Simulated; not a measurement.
# ErSe, a composed functional: a self-consistent calculation at fixed positions

Program: an electronic-structure code (development build), plane waves with its own PAW datasets. The cell is a known structure type with other elements put in, at an estimated volume. It was generated, and needn't be a real material.

## Input

Lengths are in Å, energies in eV and positions fractional. Keys for the starting density, mixing and convergence are left out.

```yaml
crystal:
  lattice:
    - [0.0, 2.748007, 2.748007]
    - [2.748007, 0.0, 2.748007]
    - [2.748007, 2.748007, 0.0]
  atoms:
    - { symbol: Er, position: [0.0, 0.0, 0.0], spin: 3.0 }
    - { symbol: Se, position: [0.5, 0.5, 0.5] }
kpoints:
  mp_grid: { grid: [3, 3, 3], shift: [0, 0, 0] }
magnetization:
  spin_polarized: true
scf:
  occupations: { method: gaussian, width: 0.1446 }
hamiltonian:
  pseudopotentials: { kind: paw }
  xc:
    exchange: pbe
    correlation: pbe
    exx: { coeff: 0.185, omega: 0.233 }
basis:
  ecutwfc: 420
```

## Result

The hybrid ran on the mesh above. Its free energy and density were then corrected to a 6×6×6 mesh, by adding the change that a PBE run showed between the two meshes.

- Free energy: -17560.6493 eV per cell, -8780.3247 eV per atom (its zero depends on the PAW datasets)
- Valence electrons: 38
- Spin: collinear
- Total spin moment of the cell: about 2.5 μB

Electrons near each atom are the smooth valence density's integral over a sphere (radii in Å: Er 1.40, Se 1.40). The spheres may overlap, only waves up to 11 Å⁻¹ are summed, and the values aren't ionic charges. The spin moments are the program's own, from other spheres that don't overlap.

| Atom | Electrons | Spin moment, μB |
|---|---|---|
| Er 1 | 20.11 | 2.62 |
| Se 2 | 15.41 | -0.01 |

Long-wave Fourier components of the smooth valence density, as its integral over the cell times exp(-iG·r), in electrons:

| h k l | d, Å | Re | Im |
|---|---|---|---|
| 0 0 1 | 3.173 | 3.69 | 0.00 |
| 0 1 0 | 3.173 | 3.69 | 0.00 |
| 1 0 0 | 3.173 | 3.69 | 0.00 |
| 1 1 1 | 3.173 | 3.69 | 0.00 |
| 0 1 1 | 2.748 | 23.9 | 0.00 |
| 1 0 1 | 2.748 | 23.9 | 0.00 |
| 1 1 0 | 2.748 | 24.0 | 0.00 |
| 0 1 -1 | 1.943 | 17.4 | 0.00 |
| 1 0 -1 | 1.943 | 17.4 | 0.00 |
| 1 1 2 | 1.943 | 17.4 | 0.00 |
| 1 2 1 | 1.943 | 17.4 | 0.00 |
| 1 -1 0 | 1.943 | 17.4 | 0.00 |
| 2 1 1 | 1.943 | 17.4 | 0.00 |
| 0 1 2 | 1.657 | 1.62 | 0.00 |

This state isn't known to be the ground state. An open f shell has many self-consistent states, and a run often ends in a higher one.
